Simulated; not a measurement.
# Al4Tb2Ge2Ni, PBE: a self-consistent calculation at fixed positions

Program: an electronic-structure code (development build), plane waves with its own PAW datasets. The cell is strained, with displaced atoms. It was generated, and needn't be a real material.

## Input

Lengths are in Å, energies in eV and positions fractional. Keys for the starting density, mixing and convergence are left out.

```yaml
crystal:
  lattice:
    - [0.02056, 3.865728, -0.027241]
    - [4.115227, 0.02056, 0.066643]
    - [1.912, 2.006869, -9.474619]
  atoms:
    - { symbol: Al, position: [0.067979, 0.588598, 0.879457] }
    - { symbol: Al, position: [0.588081, 0.107805, 0.853038] }
    - { symbol: Al, position: [0.942006, 0.426026, 0.145062] }
    - { symbol: Al, position: [0.405283, 0.957802, 0.141792] }
    - { symbol: Tb, position: [0.188793, 0.179282, 0.632199] }
    - { symbol: Tb, position: [0.819597, 0.796581, 0.372706] }
    - { symbol: Ge, position: [0.349729, 0.321061, 0.320531] }
    - { symbol: Ge, position: [0.663182, 0.654309, 0.670253] }
    - { symbol: Ni, position: [0.997287, 0.004836, 0.001962] }
kpoints:
  mp_grid: { grid: [5, 5, 2], shift: [0.5, 0.5, 0.5] }
magnetization:
  spin_polarized: false
scf:
  occupations: { method: fermi_dirac }
  lower_state_search: "off"
hamiltonian:
  pseudopotentials: { kind: paw }
  xc: pbe
basis:
  ecutwfc: 420
```

## Result

- Free energy: -36461.6646 eV per cell, -4051.2961 eV per atom (its zero depends on the PAW datasets)
- Energy extrapolated to zero smearing: -36460.8838 eV per cell
- Valence electrons: 96
- k-points at the start of the run: 25
- Spin: not polarised

Electrons near each atom are the smooth valence density's integral over a sphere (radii in Å: Al 1.40, Tb 1.40, Ge 1.40, Ni 1.38). The spheres may overlap, only waves up to 11 Å⁻¹ are summed, and the values aren't ionic charges.

| Atom | Electrons |
|---|---|
| Al 1 | 2.40 |
| Al 2 | 2.44 |
| Al 3 | 2.52 |
| Al 4 | 2.50 |
| Tb 5 | 17.06 |
| Tb 6 | 17.06 |
| Ge 7 | 13.33 |
| Ge 8 | 13.25 |
| Ni 9 | 18.29 |

Long-wave Fourier components of the smooth valence density, as its integral over the cell times exp(-iG·r), in electrons:

| h k l | d, Å | Re | Im |
|---|---|---|---|
| 0 0 1 | 9.490 | -12.6 | -0.40 |
| 0 0 2 | 4.745 | -0.78 | -1.14 |
| 0 1 0 | 4.048 | 14.4 | -0.92 |
| 0 1 1 | 3.993 | 15.3 | -1.33 |
| 1 0 1 | 3.798 | 15.0 | -0.55 |
| 1 0 0 | 3.777 | 14.1 | 0.35 |
| 0 1 -1 | 3.501 | 11.7 | -1.54 |
| 0 1 2 | 3.398 | 10.4 | 1.00 |
| 1 0 2 | 3.319 | 11.3 | 1.49 |
| 1 0 -1 | 3.278 | 11.5 | -0.71 |
| 0 0 3 | 3.163 | 50.3 | 0.53 |
| 0 1 -2 | 2.836 | 25.6 | 2.13 |
| 1 1 1 | 2.832 | 52.5 | 1.92 |
| 1 -1 0 | 2.802 | 51.9 | -4.01 |

This state isn't known to be the ground state.
